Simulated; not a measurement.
# F6Na2Ni2, a composed functional: a self-consistent calculation at fixed positions

Program: an electronic-structure code (development build), plane waves with its own PAW datasets. The cell is strained, with displaced atoms. It was generated, and needn't be a real material.

## Input

Lengths are in Å, energies in eV and positions fractional. Keys for the starting density, mixing and convergence are left out.

```yaml
crystal:
  lattice:
    - [3.134562, -0.06016, 0.10156]
    - [1.66726, -5.212338, 0.088055]
    - [-0.248405, 0.054859, -7.302077]
  atoms:
    - { symbol: F, position: [0.904675, 0.147117, 0.760436] }
    - { symbol: F, position: [0.076605, 0.824328, 0.25182] }
    - { symbol: F, position: [0.611374, 0.748297, 0.946488] }
    - { symbol: F, position: [0.342447, 0.25567, 0.431351] }
    - { symbol: F, position: [0.42647, 0.235588, 0.050738] }
    - { symbol: F, position: [0.618831, 0.742101, 0.562782] }
    - { symbol: Na, position: [0.2228, 0.489136, 0.754526] }
    - { symbol: Na, position: [0.725388, 0.534692, 0.247634] }
    - { symbol: Ni, position: [0.037093, 0.986286, 0.995286] }
    - { symbol: Ni, position: [0.006284, 0.004149, 0.487661] }
kpoints:
  mp_grid: { grid: [6, 4, 3], shift: [0.0, 0.0, 0.5] }
magnetization:
  spin_polarized: false
scf:
  occupations: { method: fermi_dirac }
  lower_state_search: "off"
hamiltonian:
  pseudopotentials: { kind: paw }
  xc: { exchange: { rpw86: 0.64, slater: 0.36 }, correlation: lda }
basis:
  ecutwfc: 420
```

## Result

- Free energy: -19574.9096 eV per cell, -1957.4910 eV per atom (its zero depends on the PAW datasets)
- Energy extrapolated to zero smearing: -19574.7204 eV per cell
- Valence electrons: 96
- k-points at the start of the run: 38
- Spin: not polarised

Electrons near each atom are the smooth valence density's integral over a sphere (radii in Å: F 0.96, Na 1.40, Ni 1.38). The spheres may overlap, only waves up to 11 Å⁻¹ are summed, and the values aren't ionic charges.

| Atom | Electrons |
|---|---|
| F 1 | 6.70 |
| F 2 | 6.73 |
| F 3 | 6.71 |
| F 4 | 6.68 |
| F 5 | 6.69 |
| F 6 | 6.68 |
| Na 7 | 8.29 |
| Na 8 | 8.41 |
| Ni 9 | 17.73 |
| Ni 10 | 17.42 |

Long-wave Fourier components of the smooth valence density, as the integral over the cell of the density times exp(-iG·r), in electrons:

| h k l | d, Å | Re | Im |
|---|---|---|---|
| 0 0 1 | 7.290 | 1.16 | -0.94 |
| 0 1 0 | 5.179 | 23.2 | 2.76 |
| 0 1 -1 | 4.248 | -2.74 | 1.35 |
| 0 1 1 | 4.197 | 4.42 | 1.04 |
| 0 0 2 | 3.645 | 20.2 | 4.67 |
| 1 1 0 | 3.026 | 20.0 | -2.20 |
| 0 1 -2 | 2.999 | 32.1 | -3.42 |
| 1 0 0 | 2.963 | 19.7 | -2.83 |
| 0 1 2 | 2.963 | 35.8 | 2.32 |
| 1 1 -1 | 2.864 | 3.81 | 1.09 |
| 1 0 -1 | 2.803 | -4.48 | -1.69 |
| 1 1 1 | 2.730 | -1.05 | -0.52 |
| 1 0 1 | 2.691 | 0.23 | 0.30 |
| 0 2 0 | 2.590 | 12.3 | -2.24 |

This state isn't known to be the ground state. Spin polarisation was switched off, and a magnetic state may lie much lower.
